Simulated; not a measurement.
# K3Au3Sb2, r2SCAN with spin-orbit coupling: a self-consistent calculation at fixed positions

Program: an electronic-structure code (development build), plane waves with its own PAW datasets. The cell is strained, with displaced atoms. It was generated, and needn't be a real material.

## Input

Lengths are in Å, energies in eV and positions fractional. Keys for the starting density, mixing and convergence are left out.

```yaml
crystal:
  lattice:
    - [6.158348, 0.056067, 0.127422]
    - [-3.030619, 5.347609, 0.007902]
    - [-2.915516, 1.859551, 7.177944]
  atoms:
    - { symbol: K, position: [0.528845, 0.488597, 0.533139] }
    - { symbol: Au, position: [0.527644, 0.99728, 0.010259] }
    - { symbol: Au, position: [0.984106, 0.509415, 0.981675] }
    - { symbol: Au, position: [0.51608, 0.50245, 0.014834] }
    - { symbol: Sb, position: [0.2308, 0.759306, 0.703538] }
    - { symbol: Sb, position: [0.748551, 0.22687, 0.295797] }
    - { symbol: K, position: [0.055639, 0.914174, 0.229802] }
    - { symbol: K, position: [0.870618, 0.049078, 0.759399] }
kpoints:
  mp_grid: { grid: [4, 4, 3], shift: [0.5, 0.5, 0.0] }
magnetization:
  noncollinear: true
  spin_orbit: true
scf:
  occupations: { method: fermi_dirac }
hamiltonian:
  pseudopotentials: { kind: paw_fr }
  xc: r2scan
basis:
  ecutwfc: 500
```

## Result

- Free energy: -57022.0487 eV per cell, -7127.7561 eV per atom (its zero depends on the PAW datasets)
- Energy extrapolated to zero smearing: -57022.0484 eV per cell
- Valence electrons: 114
- k-points at the start of the run: 24
- Spin: spinor wavefunctions, with every site's spin moment under 0.01 μB

Electrons near each atom are the smooth valence density's integral over a sphere (radii in Å: K 1.40, Au 1.40, Sb 1.40). The spheres may overlap, only waves up to 11 Å⁻¹ are summed, and the values aren't ionic charges.

| Atom | Electrons |
|---|---|
| K 1 | 7.81 |
| Au 2 | 17.79 |
| Au 3 | 17.83 |
| Au 4 | 17.81 |
| Sb 5 | 13.15 |
| Sb 6 | 13.17 |
| K 7 | 7.86 |
| K 8 | 7.87 |

Long-wave Fourier components of the smooth valence density, as its integral over the cell times exp(-iG·r), in electrons:

| h k l | d, Å | Re | Im |
|---|---|---|---|
| 0 0 1 | 7.211 | 38.0 | 0.92 |
| 1 0 0 | 5.282 | -9.93 | 10.1 |
| 0 1 0 | 5.184 | -7.74 | 2.57 |
| 1 -1 -1 | 5.122 | -7.14 | 2.85 |
| 0 1 1 | 4.863 | -25.7 | -0.90 |
| 1 -1 0 | 4.803 | -24.9 | -2.20 |
| 1 0 -1 | 4.727 | -23.4 | 2.02 |
| 1 0 1 | 3.911 | 6.44 | 6.71 |
| 0 1 -1 | 3.763 | 7.56 | 4.64 |
| 1 -1 -2 | 3.744 | 6.66 | 4.36 |
| 0 0 2 | 3.606 | 16.4 | -4.34 |
| 0 1 2 | 3.414 | -17.7 | -0.43 |
| 1 -1 1 | 3.389 | -17.3 | -1.20 |
| 1 0 -2 | 3.295 | -16.0 | -4.12 |

This state isn't known to be the ground state.
